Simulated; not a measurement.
# Rh3AsSr, a composed functional: a self-consistent calculation at fixed positions

Program: an electronic-structure code (development build), plane waves with its own PAW datasets. The cell is a known structure type with other elements put in, then strained and with its atoms displaced. It was generated, and needn't be a real material.

## Input

Lengths are in Å, energies in eV and positions fractional. Keys for the starting density, mixing and convergence are left out.

```yaml
crystal:
  lattice:
    - [4.485941, -0.018643, 0.022169]
    - [-0.018643, 4.492494, 0.040794]
    - [0.022169, 0.040794, 4.566635]
  atoms:
    - { symbol: Rh, position: [0.05088, 0.496242, 0.50884] }
    - { symbol: Rh, position: [0.500345, 0.962549, 0.467809] }
    - { symbol: Rh, position: [0.495435, 0.492476, 0.020456] }
    - { symbol: As, position: [0.503688, 0.487321, 0.494994] }
    - { symbol: Sr, position: [0.970309, 0.95841, 0.952834] }
kpoints:
  mp_grid: { grid: [4, 4, 4], shift: [0.5, 0.0, 0.5] }
magnetization:
  spin_polarized: false
scf:
  occupations: { method: fermi_dirac, width: 0.0368 }
  lower_state_search: "off"
hamiltonian:
  pseudopotentials: { kind: paw }
  xc:
    exchange: { pbe: { weight: 1.0, kappa: 0.625, mu: 0.1383 } }
    correlation: pbesol
basis:
  ecutwfc: 420
```

## Result

- Free energy: -27364.9269 eV per cell, -5472.9854 eV per atom (its zero depends on the PAW datasets)
- Energy extrapolated to zero smearing: -27364.9238 eV per cell
- Valence electrons: 76
- k-points at the start of the run: 32
- Spin: not polarised

Electrons near each atom are the smooth valence density's integral over a sphere (radii in Å: Rh 1.40, As 1.40, Sr 1.40). The spheres may overlap, only waves up to 11 Å⁻¹ are summed, and the values aren't ionic charges.

| Atom | Electrons |
|---|---|
| Rh 1 | 16.62 |
| Rh 2 | 16.50 |
| Rh 3 | 16.44 |
| As 4 | 15.86 |
| Sr 5 | 8.13 |

Long-wave Fourier components of the smooth valence density, as its integral over the cell times exp(-iG·r), in electrons:

| h k l | d, Å | Re | Im |
|---|---|---|---|
| 0 0 1 | 4.566 | -19.4 | -2.19 |
| 0 1 0 | 4.492 | -19.7 | 3.04 |
| 1 0 0 | 4.486 | -20.0 | -3.18 |
| 0 1 1 | 3.231 | 4.38 | -0.43 |
| 1 0 1 | 3.216 | 4.16 | 10.0 |
| 1 -1 0 | 3.188 | 4.98 | 4.89 |
| 1 0 -1 | 3.184 | 4.30 | -2.19 |
| 0 1 -1 | 3.174 | 4.17 | -1.18 |
| 1 1 0 | 3.161 | 4.29 | 4.27 |
| 1 1 1 | 2.623 | 20.6 | 1.95 |
| 1 -1 -1 | 2.621 | 21.5 | -5.89 |
| 1 -1 1 | 2.607 | 22.0 | -4.01 |
| 1 1 -1 | 2.575 | 22.0 | 0.30 |
| 0 0 2 | 2.283 | 33.8 | 2.38 |

This state isn't known to be the ground state.
